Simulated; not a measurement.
# Fe2YBSi, PBEsol: a self-consistent calculation at fixed positions

Program: an electronic-structure code (development build), plane waves with its own PAW datasets. The cell is a crystal's, with a point defect. It was generated, and needn't be a real material.

## Input

Lengths are in Å, energies in eV and positions fractional. Keys for the starting density, mixing and convergence are left out.

```yaml
crystal:
  lattice:
    - [0.019637, 3.701423, 0.017549]
    - [3.732479, 0.019637, 0.000212]
    - [1.875773, 1.836887, -4.995392]
  atoms:
    - { symbol: Fe, position: [0.762395, 0.309783, 0.479162] }
    - { symbol: Fe, position: [0.278539, 0.845054, 0.458886] }
    - { symbol: "Y", position: [0.015311, 0.989894, 0.000501] }
    - { symbol: B, position: [0.362745, 0.40456, 0.22658] }
    - { symbol: Si, position: [0.619738, 0.597504, 0.771955] }
kpoints:
  mp_grid: { grid: [5, 5, 4], shift: [0.0, 0.5, 0.5] }
magnetization:
  spin_polarized: false
scf:
  occupations: { method: fermi_dirac }
  lower_state_search: "off"
hamiltonian:
  pseudopotentials: { kind: paw }
  xc: pbesol
basis:
  ecutwfc: 420
```

## Result

- Free energy: -13468.7317 eV per cell, -2693.7463 eV per atom (its zero depends on the PAW datasets)
- Energy extrapolated to zero smearing: -13468.6184 eV per cell
- Valence electrons: 50
- k-points at the start of the run: 50
- Spin: not polarised

Electrons near each atom are the smooth valence density's integral over a sphere (radii in Å: Fe 1.40, Y 1.40, B 1.15, Si 1.40). The spheres may overlap, only waves up to 11 Å⁻¹ are summed, and the values aren't ionic charges.

| Atom | Electrons |
|---|---|
| Fe 1 | 16.03 |
| Fe 2 | 16.00 |
| Y 3 | 9.04 |
| B 4 | 2.79 |
| Si 5 | 3.81 |

Long-wave Fourier components of the smooth valence density, as its integral over the cell times exp(-iG·r), in electrons:

| h k l | d, Å | Re | Im |
|---|---|---|---|
| 0 0 1 | 5.004 | -18.8 | -5.17 |
| 0 1 0 | 3.497 | 5.95 | -0.94 |
| 0 1 1 | 3.497 | 2.89 | 0.81 |
| 1 0 0 | 3.482 | 2.68 | -0.66 |
| 1 0 1 | 3.461 | 3.17 | -0.74 |
| 1 1 1 | 2.642 | -12.9 | 8.58 |
| 1 -1 0 | 2.614 | -13.6 | -7.88 |
| 0 0 2 | 2.502 | 21.2 | 7.40 |
| 1 0 -1 | 2.490 | 7.25 | -1.41 |
| 0 1 -1 | 2.487 | 2.03 | 2.15 |
| 0 1 2 | 2.487 | 4.70 | 0.66 |
| 1 0 2 | 2.466 | 6.17 | 0.42 |
| 1 1 0 | 2.343 | 19.4 | -10.7 |
| 1 1 2 | 2.330 | 22.5 | -4.90 |

This state isn't known to be the ground state.
